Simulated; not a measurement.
# Ni2Ga2, PBE: a self-consistent calculation at fixed positions

Program: an electronic-structure code (development build), plane waves with its own PAW datasets. The cell is strained, with displaced atoms. It was generated, and needn't be a real material.

## Input

Lengths are in Å, energies in eV and positions fractional. Keys for the starting density, mixing and convergence are left out.

```yaml
crystal:
  lattice:
    - [5.613077, -0.050429, 0.200655]
    - [-0.025215, 2.856304, -0.076524]
    - [0.100328, -0.076524, 2.809643]
  atoms:
    - { symbol: Ni, position: [0.256451, 0.473433, 0.519084] }
    - { symbol: Ni, position: [0.747199, 0.483776, 0.498887] }
    - { symbol: Ga, position: [0.010553, 0.997733, 0.009845] }
    - { symbol: Ga, position: [0.49215, 0.01001, 0.000715] }
kpoints:
  mp_grid: { grid: [3, 6, 6], shift: [0.5, 0.0, 0.5] }
magnetization:
  spin_polarized: false
scf:
  occupations: { method: fermi_dirac, width: 0.0234 }
  lower_state_search: "off"
hamiltonian:
  pseudopotentials: { kind: paw }
  xc: pbe
basis:
  ecutwfc: 420
```

## Result

- Free energy: -19246.4023 eV per cell, -4811.6006 eV per atom (its zero depends on the PAW datasets)
- Energy extrapolated to zero smearing: -19246.4010 eV per cell
- Valence electrons: 62
- k-points at the start of the run: 54
- Spin: not polarised

Electrons near each atom are the smooth valence density's integral over a sphere (radii in Å: Ni 1.38, Ga 1.40). The spheres may overlap, only waves up to 11 Å⁻¹ are summed, and the values aren't ionic charges.

| Atom | Electrons |
|---|---|
| Ni 1 | 18.18 |
| Ni 2 | 18.02 |
| Ga 3 | 12.56 |
| Ga 4 | 12.64 |

Long-wave Fourier components of the smooth valence density, as its integral over the cell times exp(-iG·r), in electrons:

| h k l | d, Å | Re | Im |
|---|---|---|---|
| 1 0 0 | 5.602 | -0.97 | -1.31 |
| 0 1 0 | 2.853 | -8.74 | -4.04 |
| 0 0 1 | 2.801 | -8.83 | 0.91 |
| 2 0 0 | 2.801 | -8.98 | 0.31 |
| 1 0 1 | 2.579 | 2.27 | -1.59 |
| 1 -1 0 | 2.558 | 1.56 | -1.82 |
| 1 1 0 | 2.527 | -0.10 | -0.32 |
| 1 0 -1 | 2.438 | -0.83 | -0.50 |
| 2 0 1 | 2.055 | 35.1 | -2.39 |
| 0 1 -1 | 2.054 | 35.0 | 4.17 |
| 2 -1 0 | 2.014 | 34.4 | -3.19 |
| 2 1 0 | 1.984 | 34.3 | 1.75 |
| 1 -1 1 | 1.969 | -2.56 | -1.19 |
| 0 1 1 | 1.948 | 33.9 | 0.82 |

This state isn't known to be the ground state.
